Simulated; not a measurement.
# Ru2Ga4, r2SCANh: a self-consistent calculation at fixed positions

Program: an electronic-structure code (development build), plane waves with its own PAW datasets. The cell is a known structure type with other elements put in, at an estimated volume. It was generated, and needn't be a real material.

## Input

Lengths are in Å, energies in eV and positions fractional. Keys for the starting density, mixing and convergence are left out.

```yaml
crystal:
  lattice:
    - [0.0, 4.755108, 0.0]
    - [0.0, -2.377554, 4.387439]
    - [4.134135, 2.377554, 0.0]
  atoms:
    - { symbol: Ru, position: [0.0, 0.0, 0.0] }
    - { symbol: Ru, position: [0.25, 0.5, 0.5] }
    - { symbol: Ga, position: [0.67, 0.0, 0.66] }
    - { symbol: Ga, position: [0.33, 0.0, 0.34] }
    - { symbol: Ga, position: [0.58, 0.5, 0.84] }
    - { symbol: Ga, position: [0.92, 0.5, 0.16] }
kpoints:
  mp_grid: { grid: [3, 3, 3], shift: [0, 0, 0] }
magnetization:
  spin_polarized: false
scf:
  occupations: { method: cold, width: 0.0332 }
hamiltonian:
  pseudopotentials: { kind: paw }
  xc: r2scanh
basis:
  ecutwfc: 500
```

## Result

The hybrid ran on the mesh above. Its free energy and density were then corrected to a 5×4×4 mesh, by adding the change that an r2SCAN run showed between the two meshes.

- Free energy: -26942.1538 eV per cell, -4490.3590 eV per atom (its zero depends on the PAW datasets)
- Valence electrons: 84
- k-points at the start of the run: 8
- Spin: not polarised

Electrons near each atom are the smooth valence density's integral over a sphere (radii in Å: Ru 1.40, Ga 1.40). The spheres may overlap, only waves up to 11 Å⁻¹ are summed, and the values aren't ionic charges.

| Atom | Electrons |
|---|---|
| Ru 1 | 15.26 |
| Ru 2 | 15.26 |
| Ga 3 | 12.37 |
| Ga 4 | 12.37 |
| Ga 5 | 12.37 |
| Ga 6 | 12.37 |

Long-wave Fourier components of the smooth valence density, as its integral over the cell times exp(-iG·r), in electrons:

| h k l | d, Å | Re | Im |
|---|---|---|---|
| 1 0 0 | 3.731 | 1.75 | -1.75 |
| 1 0 1 | 3.731 | 1.75 | 1.75 |
| 1 -1 0 | 3.731 | 1.75 | 1.75 |
| 1 -1 1 | 3.731 | 1.75 | -1.75 |
| 0 1 1 | 3.009 | -0.04 | 0.00 |
| 0 1 -1 | 3.009 | -0.04 | 0.00 |
| 1 1 0 | 2.385 | -0.12 | -0.12 |
| 1 1 1 | 2.385 | -0.12 | 0.12 |
| 1 -2 0 | 2.385 | -0.12 | 0.12 |
| 1 -2 1 | 2.385 | -0.12 | -0.12 |
| 1 0 2 | 2.301 | 22.5 | -22.5 |
| 1 0 -1 | 2.301 | 22.5 | 22.5 |
| 1 -1 2 | 2.301 | 22.5 | 22.5 |
| 1 -1 -1 | 2.301 | 22.5 | -22.5 |

This state isn't known to be the ground state.
